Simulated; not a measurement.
# Ca4B4Ge4, PBE: a self-consistent calculation at fixed positions

Program: an electronic-structure code (development build), plane waves with its own PAW datasets. The cell is a known structure type with other elements put in, at an estimated volume. It was generated, and needn't be a real material.

## Input

Lengths are in Å, energies in eV and positions fractional. Keys for the starting density, mixing and convergence are left out.

```yaml
crystal:
  lattice:
    - [3.917129, 0.0, 0.0]
    - [-1.958565, 3.392336, 0.0]
    - [0.0, 0.0, 16.053275]
  atoms:
    - { symbol: Ca, position: [0.0, 0.0, 0.25] }
    - { symbol: Ca, position: [0.0, 0.0, 0.75] }
    - { symbol: B, position: [0.3333, 0.6667, 0.1467] }
    - { symbol: B, position: [0.6666, 0.3333, 0.6467] }
    - { symbol: B, position: [0.3333, 0.6667, 0.3533] }
    - { symbol: B, position: [0.6667, 0.3334, 0.8533] }
    - { symbol: Ge, position: [0.3333, 0.6667, 0.6145] }
    - { symbol: Ge, position: [0.6666, 0.3333, 0.1145] }
    - { symbol: Ge, position: [0.3333, 0.6667, 0.8855] }
    - { symbol: Ge, position: [0.6667, 0.3334, 0.3855] }
    - { symbol: Ca, position: [0.0, 0.0, 0.0] }
    - { symbol: Ca, position: [0.0, 0.0, 0.5] }
kpoints:
  mp_grid: { grid: [5, 5, 2], shift: [0.0, 0.0, 0.0] }
magnetization:
  spin_polarized: false
scf:
  occupations: { method: fermi_dirac }
  lower_state_search: "off"
hamiltonian:
  pseudopotentials: { kind: paw }
  xc: pbe
basis:
  ecutwfc: 420
```

## Result

- Free energy: -25071.7399 eV per cell, -2089.3117 eV per atom (its zero depends on the PAW datasets)
- Energy extrapolated to zero smearing: -25071.6602 eV per cell
- Valence electrons: 108
- k-points at the start of the run: 18
- Spin: not polarised

Electrons near each atom are the smooth valence density's integral over a sphere (radii in Å: Ca 1.40, B 1.15, Ge 1.40). The spheres may overlap, only waves up to 11 Å⁻¹ are summed, and the values aren't ionic charges.

| Atom | Electrons |
|---|---|
| Ca 1 | 8.59 |
| Ca 2 | 8.59 |
| B 3 | 2.48 |
| B 4 | 2.48 |
| B 5 | 2.48 |
| B 6 | 2.48 |
| Ge 7 | 13.06 |
| Ge 8 | 13.06 |
| Ge 9 | 13.06 |
| Ge 10 | 13.06 |
| Ca 11 | 8.55 |
| Ca 12 | 8.55 |

Long-wave Fourier components of the smooth valence density, as its integral over the cell times exp(-iG·r), in electrons:

| h k l | d, Å | Re | Im |
|---|---|---|---|
| 0 0 2 | 8.027 | 3.97 | 0.00 |
| 0 0 4 | 4.013 | -21.5 | 0.00 |
| 1 0 0 | 3.392 | 0.64 | 0.00 |
| 0 1 0 | 3.392 | 0.64 | 0.00 |
| 1 -1 0 | 3.392 | 0.63 | -0.01 |
| 1 0 1 | 3.319 | 18.9 | 0.00 |
| 1 0 -1 | 3.319 | -18.9 | -0.01 |
| 0 1 1 | 3.319 | -18.9 | 0.00 |
| 0 1 -1 | 3.319 | 18.9 | -0.01 |
| 1 -1 1 | 3.319 | -18.9 | -0.01 |
| 1 -1 -1 | 3.319 | 18.9 | 0.01 |
| 0 1 2 | 3.125 | -1.90 | -0.01 |
| 0 1 -2 | 3.125 | -1.90 | 0.01 |
| 1 0 2 | 3.125 | -1.90 | 0.01 |

This state isn't known to be the ground state.
